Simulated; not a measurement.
# Fe3HoGa2, a composed functional: a self-consistent calculation at fixed positions

Program: an electronic-structure code (development build), plane waves with its own PAW datasets. The cell is a known structure type with other elements put in, then strained and with its atoms displaced. It was generated, and needn't be a real material.

## Input

Lengths are in Å, energies in eV and positions fractional. Keys for the starting density, mixing and convergence are left out.

```yaml
crystal:
  lattice:
    - [4.300143, 7.519255, 0.07291]
    - [-4.292823, 7.515028, 0.001674]
    - [0.032841, 0.019852, 3.966083]
  atoms:
    - { symbol: Fe, position: [0.507962, 0.463173, 0.46204] }
    - { symbol: Fe, position: [0.446565, 0.007097, 0.495206] }
    - { symbol: Fe, position: [0.035897, 0.520259, 0.460524] }
    - { symbol: Ho, position: [0.996007, 0.997366, 0.944006] }
    - { symbol: Ga, position: [0.342335, 0.33356, 0.943337] }
    - { symbol: Ga, position: [0.622453, 0.716323, 0.917823] }
kpoints:
  mp_grid: { grid: [3, 3, 5], shift: [0.0, 0.0, 0.0] }
magnetization:
  spin_polarized: false
scf:
  occupations: { method: fermi_dirac }
  lower_state_search: standard
hamiltonian:
  pseudopotentials: { kind: paw }
  xc: { exchange: r2scan, correlation: pbesol }
basis:
  ecutwfc: 500
```

## Result

- Free energy: -32380.5211 eV per cell, -5396.7535 eV per atom (its zero depends on the PAW datasets)
- Energy extrapolated to zero smearing: -32380.0861 eV per cell
- Valence electrons: 95
- k-points at the start of the run: 23
- Spin: not polarised

Electrons near each atom are the smooth valence density's integral over a sphere (radii in Å: Fe 1.40, Ho 1.40, Ga 1.40). The spheres may overlap, only waves up to 11 Å⁻¹ are summed, and the values aren't ionic charges.

| Atom | Electrons |
|---|---|
| Fe 1 | 14.79 |
| Fe 2 | 14.85 |
| Fe 3 | 14.78 |
| Ho 4 | 18.70 |
| Ga 5 | 11.59 |
| Ga 6 | 11.53 |

Long-wave Fourier components of the smooth valence density, as its integral over the cell times exp(-iG·r), in electrons:

| h k l | d, Å | Re | Im |
|---|---|---|---|
| 1 1 0 | 7.517 | -6.59 | 4.95 |
| 1 0 0 | 7.463 | -10.9 | -8.83 |
| 0 1 0 | 7.457 | -4.13 | -0.53 |
| 2 1 0 | 4.330 | 23.6 | 15.9 |
| 1 2 0 | 4.327 | 23.6 | -18.2 |
| 1 -1 0 | 4.296 | 22.9 | -1.88 |
| 0 0 1 | 3.966 | -4.77 | 7.50 |
| 2 2 0 | 3.758 | 37.0 | 5.54 |
| 2 0 0 | 3.731 | 45.5 | 0.97 |
| 0 2 0 | 3.728 | 37.4 | 6.49 |
| 1 0 1 | 3.530 | 13.4 | 4.76 |
| 1 1 1 | 3.522 | 18.7 | 0.06 |
| 0 1 -1 | 3.515 | 20.7 | -5.47 |
| 1 1 -1 | 3.493 | 14.0 | -2.49 |

This state isn't known to be the ground state.
